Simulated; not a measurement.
# GeI2, r2SCAN: a self-consistent calculation at fixed positions

Program: an electronic-structure code (development build), plane waves with its own PAW datasets. The cell is disordered. It was generated, and needn't be a real material.

## Input

Lengths are in Å, energies in eV and positions fractional. Keys for the starting density, mixing and convergence are left out.

```yaml
crystal:
  lattice:
    - [5.030443, 0.460392, 0.313272]
    - [1.183156, 4.266656, -1.114761]
    - [0.251093, 2.877113, 4.61318]
  atoms:
    - { symbol: Ge, position: [0.069646, 0.055342, 0.679039] }
    - { symbol: I, position: [0.697261, 0.759333, 0.431189] }
    - { symbol: I, position: [0.240993, 0.371758, 0.071566] }
kpoints:
  mp_grid: { grid: [4, 4, 4], shift: [0.0, 0.0, 0.0] }
magnetization:
  spin_polarized: false
scf:
  occupations: { method: fermi_dirac }
  lower_state_search: "off"
hamiltonian:
  pseudopotentials: { kind: paw }
  xc: r2scan
basis:
  ecutwfc: 500
```

## Result

- Free energy: -19358.6230 eV per cell, -6452.8743 eV per atom (its zero depends on the PAW datasets)
- Energy extrapolated to zero smearing: -19358.6225 eV per cell
- Valence electrons: 48
- k-points at the start of the run: 36
- Spin: not polarised

Electrons near each atom are the smooth valence density's integral over a sphere (radii in Å: Ge 1.40, I 1.40). The spheres may overlap, only waves up to 11 Å⁻¹ are summed, and the values aren't ionic charges.

| Atom | Electrons |
|---|---|
| Ge 1 | 12.22 |
| I 2 | 15.03 |
| I 3 | 15.05 |

Long-wave Fourier components of the smooth valence density, as the integral over the cell of the density times exp(-iG·r), in electrons:

| h k l | d, Å | Re | Im |
|---|---|---|---|
| 0 0 1 | 5.186 | -5.18 | -1.22 |
| 1 0 0 | 4.775 | 6.83 | -5.58 |
| 0 1 0 | 4.156 | 2.28 | -0.24 |
| 0 1 1 | 3.775 | -7.96 | -4.78 |
| 1 1 0 | 3.740 | -13.0 | -2.98 |
| 1 0 1 | 3.611 | 3.51 | -8.80 |
| 1 1 1 | 3.549 | 7.58 | 27.7 |
| 1 0 -1 | 3.422 | -3.57 | -27.4 |
| 0 1 -1 | 2.887 | -14.3 | -24.4 |
| 1 -1 0 | 2.752 | 24.0 | 9.53 |
| 1 1 -1 | 2.693 | -8.30 | -2.03 |
| 1 -1 -1 | 2.594 | -10.7 | 1.24 |
| 0 0 2 | 2.593 | 5.71 | -7.07 |
| 0 1 2 | 2.526 | -22.0 | 2.22 |

This state isn't known to be the ground state.
